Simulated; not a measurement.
# Ba2Cd2Ir2Te2, PBE with spin-orbit coupling: a self-consistent calculation at fixed positions

Program: an electronic-structure code (development build), plane waves with its own PAW datasets. The cell is a known structure type with other elements put in, at an estimated volume. It was generated, and needn't be a real material.

## Input

Lengths are in Å, energies in eV and positions fractional. Keys for the starting density, mixing and convergence are left out.

```yaml
crystal:
  lattice:
    - [4.775109, 0.0, 0.0]
    - [0.0, 4.775109, 0.0]
    - [0.0, 0.0, 10.156701]
  atoms:
    - { symbol: Ba, position: [0.25, 0.25, 0.35865] }
    - { symbol: Ba, position: [0.75, 0.75, 0.64135] }
    - { symbol: Cd, position: [0.25, 0.75, 0.0] }
    - { symbol: Cd, position: [0.75, 0.25, 0.0] }
    - { symbol: Ir, position: [0.25, 0.25, 0.81486] }
    - { symbol: Ir, position: [0.75, 0.75, 0.18514] }
    - { symbol: Te, position: [0.25, 0.75, 0.5] }
    - { symbol: Te, position: [0.75, 0.25, 0.5] }
kpoints:
  mp_grid: { grid: [4, 4, 2], shift: [0.0, 0.0, 0.5] }
magnetization:
  noncollinear: true
  spin_orbit: true
scf:
  occupations: { method: fermi_dirac }
hamiltonian:
  pseudopotentials: { kind: paw_fr }
  xc: pbe
basis:
  ecutwfc: 420
```

## Result

- Free energy: -66315.1216 eV per cell, -8289.3902 eV per atom (its zero depends on the PAW datasets)
- Energy extrapolated to zero smearing: -66314.9568 eV per cell
- Valence electrons: 126
- k-points at the start of the run: 6
- Spin: spinor wavefunctions, with every site's spin moment under 0.01 μB

Electrons near each atom are the smooth valence density's integral over a sphere (radii in Å: Ba 1.40, Cd 1.40, Ir 1.40, Te 1.40). The spheres may overlap, only waves up to 11 Å⁻¹ are summed, and the values aren't ionic charges.

| Atom | Electrons |
|---|---|
| Ba 1 | 7.73 |
| Ba 2 | 7.73 |
| Cd 3 | 18.58 |
| Cd 4 | 18.58 |
| Ir 5 | 15.52 |
| Ir 6 | 15.52 |
| Te 7 | 14.51 |
| Te 8 | 14.51 |

Long-wave Fourier components of the smooth valence density, as its integral over the cell times exp(-iG·r), in electrons:

| h k l | d, Å | Re | Im |
|---|---|---|---|
| 0 0 1 | 10.157 | 9.63 | 0.00 |
| 0 0 2 | 5.078 | 38.5 | 0.00 |
| 0 1 1 | 4.321 | 15.0 | 0.00 |
| 0 1 -1 | 4.321 | -15.0 | 0.00 |
| 1 0 1 | 4.321 | 15.0 | 0.00 |
| 1 0 -1 | 4.321 | -15.0 | 0.00 |
| 0 1 2 | 3.479 | 25.2 | 0.00 |
| 0 1 -2 | 3.479 | -25.2 | 0.00 |
| 1 0 2 | 3.479 | 25.2 | 0.00 |
| 1 0 -2 | 3.479 | -25.2 | 0.00 |
| 0 0 3 | 3.386 | -5.30 | 0.00 |
| 1 1 0 | 3.377 | 19.3 | 0.00 |
| 1 -1 0 | 3.377 | -19.3 | 0.00 |
| 1 1 1 | 3.204 | 4.54 | 0.00 |

This state isn't known to be the ground state.
